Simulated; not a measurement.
# Se4Ta2Na2, LDA: a self-consistent calculation at fixed positions

Program: an electronic-structure code (development build), plane waves with its own PAW datasets. The cell is a known structure type with other elements put in, at an estimated volume. It was generated, and needn't be a real material.

## Input

Lengths are in Å, energies in eV and positions fractional. Keys for the starting density, mixing and convergence are left out.

```yaml
crystal:
  lattice:
    - [1.767161, 3.060812, 0.0]
    - [-1.767161, 3.060812, 0.0]
    - [0.0, 0.0, 15.246098]
  atoms:
    - { symbol: Se, position: [0.3333, 0.3334, 0.142] }
    - { symbol: Se, position: [0.6666, 0.6667, 0.642] }
    - { symbol: Se, position: [0.3333, 0.3334, 0.358] }
    - { symbol: Se, position: [0.6667, 0.6667, 0.858] }
    - { symbol: Ta, position: [0.0, 0.0, 0.25] }
    - { symbol: Ta, position: [0.0, 0.0, 0.75] }
    - { symbol: Na, position: [0.0, 0.0, 0.0] }
    - { symbol: Na, position: [0.0, 0.0, 0.5] }
kpoints:
  mp_grid: { grid: [6, 6, 2], shift: [0.0, 0.0, 0.0] }
magnetization:
  spin_polarized: false
scf:
  occupations: { method: fermi_dirac }
  lower_state_search: "off"
hamiltonian:
  pseudopotentials: { kind: paw }
  xc: lda
basis:
  ecutwfc: 420
```

## Result

- Free energy: -43839.3364 eV per cell, -5479.9171 eV per atom (its zero depends on the PAW datasets)
- Energy extrapolated to zero smearing: -43839.3291 eV per cell
- Valence electrons: 108
- k-points at the start of the run: 26
- Spin: not polarised

Electrons near each atom are the smooth valence density's integral over a sphere (radii in Å: Se 1.40, Ta 1.40, Na 1.40). The spheres may overlap, only waves up to 11 Å⁻¹ are summed, and the values aren't ionic charges.

| Atom | Electrons |
|---|---|
| Se 1 | 15.24 |
| Se 2 | 15.24 |
| Se 3 | 15.24 |
| Se 4 | 15.24 |
| Ta 5 | 11.24 |
| Ta 6 | 11.24 |
| Na 7 | 8.29 |
| Na 8 | 8.29 |

Long-wave Fourier components of the smooth valence density, as its integral over the cell times exp(-iG·r), in electrons:

| h k l | d, Å | Re | Im |
|---|---|---|---|
| 0 0 2 | 7.623 | -19.0 | 0.00 |
| 0 0 4 | 3.812 | -14.4 | 0.00 |
| 0 1 0 | 3.061 | 4.71 | 0.01 |
| 1 0 0 | 3.061 | 4.72 | 0.00 |
| 1 1 0 | 3.061 | 4.72 | 0.00 |
| 0 1 1 | 3.001 | -29.4 | 0.01 |
| 0 1 -1 | 3.001 | 29.4 | -0.01 |
| 1 0 1 | 3.001 | -29.4 | 0.00 |
| 1 0 -1 | 3.001 | 29.4 | 0.01 |
| 1 1 1 | 3.001 | 29.4 | 0.00 |
| 1 1 -1 | 3.001 | -29.4 | 0.01 |
| 0 1 2 | 2.840 | 5.24 | 0.00 |
| 0 1 -2 | 2.840 | 5.24 | 0.00 |
| 1 0 2 | 2.840 | 5.24 | 0.01 |

This state isn't known to be the ground state.
